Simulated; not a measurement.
# GeCu2Se4Cd, PBE: a self-consistent calculation at fixed positions

Program: an electronic-structure code (development build), plane waves with its own PAW datasets. The cell is strained, with displaced atoms. It was generated, and needn't be a real material.

## Input

Lengths are in Å, energies in eV and positions fractional. Keys for the starting density, mixing and convergence are left out.

```yaml
crystal:
  lattice:
    - [0.025876, 5.958194, 0.025443]
    - [5.741233, 0.025876, 0.038845]
    - [2.846207, 2.967573, -5.479564]
  atoms:
    - { symbol: Ge, position: [0.513608, 0.504122, 0.99698] }
    - { symbol: Cu, position: [0.261254, 0.750038, 0.511034] }
    - { symbol: Cu, position: [0.743991, 0.252548, 0.501542] }
    - { symbol: Se, position: [0.401969, 0.41178, 0.74046] }
    - { symbol: Se, position: [0.597014, 0.126024, 0.266914] }
    - { symbol: Se, position: [0.863224, 0.878904, 0.72701] }
    - { symbol: Se, position: [0.138319, 0.598172, 0.260761] }
    - { symbol: Cd, position: [0.987585, 0.995881, 0.012284] }
kpoints:
  mp_grid: { grid: [4, 4, 3], shift: [0.0, 0.5, 0.5] }
magnetization:
  spin_polarized: false
scf:
  occupations: { method: fermi_dirac }
  lower_state_search: "off"
hamiltonian:
  pseudopotentials: { kind: paw }
  xc: pbe
basis:
  ecutwfc: 420
```

## Result

- Free energy: -47678.6574 eV per cell, -5959.8322 eV per atom (its zero depends on the PAW datasets)
- Energy extrapolated to zero smearing: -47678.6528 eV per cell
- Valence electrons: 136
- k-points at the start of the run: 24
- Spin: not polarised

Electrons near each atom are the smooth valence density's integral over a sphere (radii in Å: Ge 1.40, Cu 1.40, Se 1.40, Cd 1.40). The spheres may overlap, only waves up to 11 Å⁻¹ are summed, and the values aren't ionic charges.

| Atom | Electrons |
|---|---|
| Ge 1 | 13.01 |
| Cu 2 | 18.56 |
| Cu 3 | 18.54 |
| Se 4 | 15.13 |
| Se 5 | 15.13 |
| Se 6 | 15.09 |
| Se 7 | 15.08 |
| Cd 8 | 18.73 |

Long-wave Fourier components of the smooth valence density, as its integral over the cell times exp(-iG·r), in electrons:

| h k l | d, Å | Re | Im |
|---|---|---|---|
| 0 0 1 | 5.511 | -10.5 | 0.20 |
| 1 0 0 | 5.260 | -1.35 | 2.22 |
| 1 0 1 | 5.222 | 3.01 | -0.50 |
| 0 1 0 | 5.120 | 1.60 | 1.18 |
| 0 1 1 | 5.064 | -0.56 | -1.41 |
| 1 1 1 | 4.152 | -4.71 | 4.34 |
| 1 -1 0 | 4.116 | -5.22 | 3.37 |
| 1 1 0 | 3.342 | 55.8 | 44.9 |
| 1 -1 1 | 3.304 | 53.1 | 42.9 |
| 1 -1 -1 | 3.292 | 55.1 | -43.4 |
| 1 1 2 | 3.291 | 53.7 | -49.5 |
| 1 0 -1 | 3.139 | 8.79 | 2.23 |
| 1 0 2 | 3.115 | 5.98 | -1.70 |
| 0 1 -1 | 3.114 | 7.53 | 1.74 |

This state isn't known to be the ground state.
